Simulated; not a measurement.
# C2SeSH5Br, BLYP: a self-consistent calculation at fixed positions

Program: an electronic-structure code (development build), plane waves with its own PAW datasets. The system is an isolated atom, molecule or cluster in a periodic box.

## Input

Lengths are in Å, energies in eV and positions fractional. Keys for the starting density, mixing and convergence are left out.

```yaml
crystal:
  lattice:
    - [12.861952, 0.0, 0.0]
    - [0.0, 10.824392, 0.0]
    - [0.0, 0.0, 12.342298]
  atoms:
    - { symbol: C, position: [0.353232613, 0.411432923, 0.399561387] }
    - { symbol: Se, position: [0.392609975, 0.575234559, 0.432300718] }
    - { symbol: C, position: [0.481740467, 0.552554319, 0.553951997] }
    - { symbol: S, position: [0.597497576, 0.631267808, 0.535360931] }
    - { symbol: H, position: [0.310318497, 0.404582856, 0.323384005] }
    - { symbol: H, position: [0.441898583, 0.370830108, 0.374864234] }
    - { symbol: H, position: [0.333072439, 0.368732192, 0.475357132] }
    - { symbol: H, position: [0.44409957, 0.580408915, 0.631561535] }
    - { symbol: H, position: [0.491483383, 0.452279843, 0.565618413] }
    - { symbol: Br, position: [0.689681503, 0.560073329, 0.676615995] }
kpoints:
  mp_grid: { grid: [1, 1, 1], shift: [0.0, 0.0, 0.0] }
magnetization:
  spin_polarized: false
scf:
  occupations: { method: fixed }
  lower_state_search: "off"
hamiltonian:
  pseudopotentials: { kind: paw }
  xc: blyp
basis:
  ecutwfc: 420
```

## Result

- Free energy: -9764.1354 eV per cell, -976.4135 eV per atom (its zero depends on the PAW datasets)
- Valence electrons: 42
- k-points at the start of the run: 1
- Spin: not polarised

Electrons near each atom are the smooth valence density's integral over a sphere (radii in Å: C 1.06, Se 1.40, S 1.32, H 0.66, Br 1.40). The spheres may overlap, only waves up to 11 Å⁻¹ are summed, and the values aren't ionic charges.

| Atom | Electrons |
|---|---|
| C 1 | 4.34 |
| Se 2 | 15.41 |
| C 3 | 4.45 |
| S 4 | 5.55 |
| H 5 | 0.86 |
| H 6 | 0.71 |
| H 7 | 0.89 |
| H 8 | 0.85 |
| H 9 | 0.86 |
| Br 10 | 6.04 |

Long-wave Fourier components of the smooth valence density, as its integral over the cell times exp(-iG·r), in electrons:

| h k l | d, Å | Re | Im |
|---|---|---|---|
| 1 0 0 | 12.862 | -29.1 | -6.11 |
| 0 0 1 | 12.342 | -33.1 | -0.79 |
| 0 1 0 | 10.824 | -34.3 | 11.2 |
| 1 0 1 | 8.905 | 11.8 | 9.37 |
| 1 0 -1 | 8.905 | 36.5 | 5.51 |
| 1 1 0 | 8.282 | 21.1 | -2.92 |
| 1 -1 0 | 8.282 | 26.4 | 14.0 |
| 0 1 1 | 8.138 | 24.0 | -8.81 |
| 0 1 -1 | 8.138 | 29.8 | -9.92 |
| 1 1 1 | 6.877 | -7.21 | -3.17 |
| 1 1 -1 | 6.877 | -30.0 | 4.62 |
| 1 -1 1 | 6.877 | -11.6 | -13.5 |
| 1 -1 -1 | 6.877 | -29.9 | -14.9 |
| 2 0 0 | 6.431 | 4.27 | 12.3 |

This state isn't known to be the ground state.
